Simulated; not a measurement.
# Ga2Li2O6, B3LYP5: a self-consistent calculation at fixed positions

Program: an electronic-structure code (development build), plane waves with its own PAW datasets. The cell is a known structure type with other elements put in, at an estimated volume. It was generated, and needn't be a real material.

## Input

Lengths are in Å, energies in eV and positions fractional. Keys for the starting density, mixing and convergence are left out.

```yaml
crystal:
  lattice:
    - [2.35998, 4.087605, 0.0]
    - [-2.35998, 4.087605, 0.0]
    - [0.0, -2.72507, 4.649936]
  atoms:
    - { symbol: Ga, position: [0.3386, 0.3386, 0.0158] }
    - { symbol: Ga, position: [0.6614, 0.6614, 0.9842] }
    - { symbol: Li, position: [0.139, 0.139, 0.417] }
    - { symbol: Li, position: [0.861, 0.861, 0.583] }
    - { symbol: O, position: [0.2987, 0.5477, 0.7821] }
    - { symbol: O, position: [0.9357, 0.2987, 0.7821] }
    - { symbol: O, position: [0.5477, 0.9357, 0.7821] }
    - { symbol: O, position: [0.7013, 0.4523, 0.2179] }
    - { symbol: O, position: [0.0643, 0.7013, 0.2179] }
    - { symbol: O, position: [0.4523, 0.0643, 0.2179] }
kpoints:
  mp_grid: { grid: [3, 3, 2], shift: [0, 0, 0] }
magnetization:
  spin_polarized: false
scf:
  occupations: { method: gaussian, width: 0.026 }
hamiltonian:
  pseudopotentials: { kind: paw }
  xc: b3lyp5
basis:
  ecutwfc: 420
```

## Result

The hybrid ran on the mesh above. Its free energy and density were then corrected to a 5×5×4 mesh, by adding the change that a BLYP run showed between the two meshes.

- Free energy: -11388.5390 eV per cell, -1138.8539 eV per atom (its zero depends on the PAW datasets)
- Valence electrons: 68
- k-points at the start of the run: 10
- Spin: not polarised

Electrons near each atom are the smooth valence density's integral over a sphere (radii in Å: Ga 1.40, Li 1.40, O 0.95). The spheres may overlap, only waves up to 11 Å⁻¹ are summed, and the values aren't ionic charges.

| Atom | Electrons |
|---|---|
| Ga 1 | 15.00 |
| Ga 2 | 15.00 |
| Li 3 | 3.40 |
| Li 4 | 3.40 |
| O 5 | 5.72 |
| O 6 | 5.72 |
| O 7 | 5.73 |
| O 8 | 5.72 |
| O 9 | 5.72 |
| O 10 | 5.73 |

Long-wave Fourier components of the smooth valence density, as its integral over the cell times exp(-iG·r), in electrons:

| h k l | d, Å | Re | Im |
|---|---|---|---|
| 0 0 1 | 4.650 | 23.7 | 0.00 |
| 0 1 0 | 3.923 | -11.3 | 0.00 |
| 1 0 0 | 3.923 | -11.3 | 0.00 |
| 1 1 -1 | 3.923 | -11.3 | 0.00 |
| 0 1 -1 | 3.527 | -12.4 | 0.00 |
| 1 0 -1 | 3.527 | -12.4 | 0.00 |
| 1 1 0 | 3.527 | -12.4 | 0.00 |
| 0 1 1 | 2.653 | -12.0 | 0.00 |
| 1 0 1 | 2.653 | -12.0 | 0.00 |
| 1 1 -2 | 2.653 | -12.0 | 0.00 |
| 1 -1 0 | 2.360 | 8.49 | 0.00 |
| 1 2 -1 | 2.360 | 8.47 | 0.00 |
| 2 1 -1 | 2.360 | 8.47 | 0.00 |
| 0 0 2 | 2.325 | -2.72 | 0.00 |

This state isn't known to be the ground state.
